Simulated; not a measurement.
# BeK4As2, PBE: a self-consistent calculation at fixed positions

Program: an electronic-structure code (development build), plane waves with its own PAW datasets. The cell is strained, with displaced atoms. It was generated, and needn't be a real material.

## Input

Lengths are in Å, energies in eV and positions fractional. Keys for the starting density, mixing and convergence are left out.

```yaml
crystal:
  lattice:
    - [2.765126, 4.789557, -0.00034]
    - [-2.765595, 4.789828, -8.0e-06]
    - [-0.000347, -3.193429, 8.373216]
  atoms:
    - { symbol: Be, position: [0.003221, 0.967641, 0.00115] }
    - { symbol: K, position: [0.335901, 0.4266, 0.124014] }
    - { symbol: K, position: [0.606883, 0.587486, 0.860442] }
    - { symbol: As, position: [0.039984, 0.114292, 0.22043] }
    - { symbol: As, position: [0.942427, 0.865841, 0.753251] }
    - { symbol: K, position: [0.194628, 0.203814, 0.606592] }
    - { symbol: K, position: [0.765366, 0.788297, 0.364477] }
kpoints:
  mp_grid: { grid: [4, 4, 2], shift: [0.0, 0.0, 0.5] }
magnetization:
  spin_polarized: false
scf:
  occupations: { method: fermi_dirac }
  lower_state_search: "off"
hamiltonian:
  pseudopotentials: { kind: paw }
  xc: pbe
basis:
  ecutwfc: 420
```

## Result

- Free energy: -15958.4954 eV per cell, -2279.7851 eV per atom (its zero depends on the PAW datasets)
- Energy extrapolated to zero smearing: -15958.4951 eV per cell
- Valence electrons: 68
- k-points at the start of the run: 16
- Spin: not polarised

Electrons near each atom are the smooth valence density's integral over a sphere (radii in Å: Be 1.31, K 1.40, As 1.40). The spheres may overlap, only waves up to 11 Å⁻¹ are summed, and the values aren't ionic charges.

| Atom | Electrons |
|---|---|
| Be 1 | 2.46 |
| K 2 | 7.86 |
| K 3 | 7.86 |
| As 4 | 14.28 |
| As 5 | 14.13 |
| K 6 | 7.86 |
| K 7 | 7.85 |

Long-wave Fourier components of the smooth valence density, as its integral over the cell times exp(-iG·r), in electrons:

| h k l | d, Å | Re | Im |
|---|---|---|---|
| 0 0 1 | 8.373 | 3.95 | -0.24 |
| 0 1 0 | 4.705 | 11.1 | 1.98 |
| 1 1 -1 | 4.705 | 21.5 | 0.66 |
| 1 0 0 | 4.705 | 19.8 | 0.09 |
| 0 1 -1 | 4.475 | 6.16 | 0.90 |
| 1 0 -1 | 4.475 | 1.55 | -0.45 |
| 1 1 0 | 4.475 | 3.93 | 0.17 |
| 0 0 2 | 4.186 | -23.2 | -3.99 |
| 0 1 1 | 3.809 | -19.4 | -1.40 |
| 1 1 -2 | 3.808 | -12.4 | -0.13 |
| 1 0 1 | 3.808 | -9.51 | -2.09 |
| 1 0 -2 | 3.467 | 1.89 | 2.25 |
| 0 1 -2 | 3.467 | 5.81 | -1.20 |
| 1 1 1 | 3.466 | 2.97 | 0.84 |

This state isn't known to be the ground state.
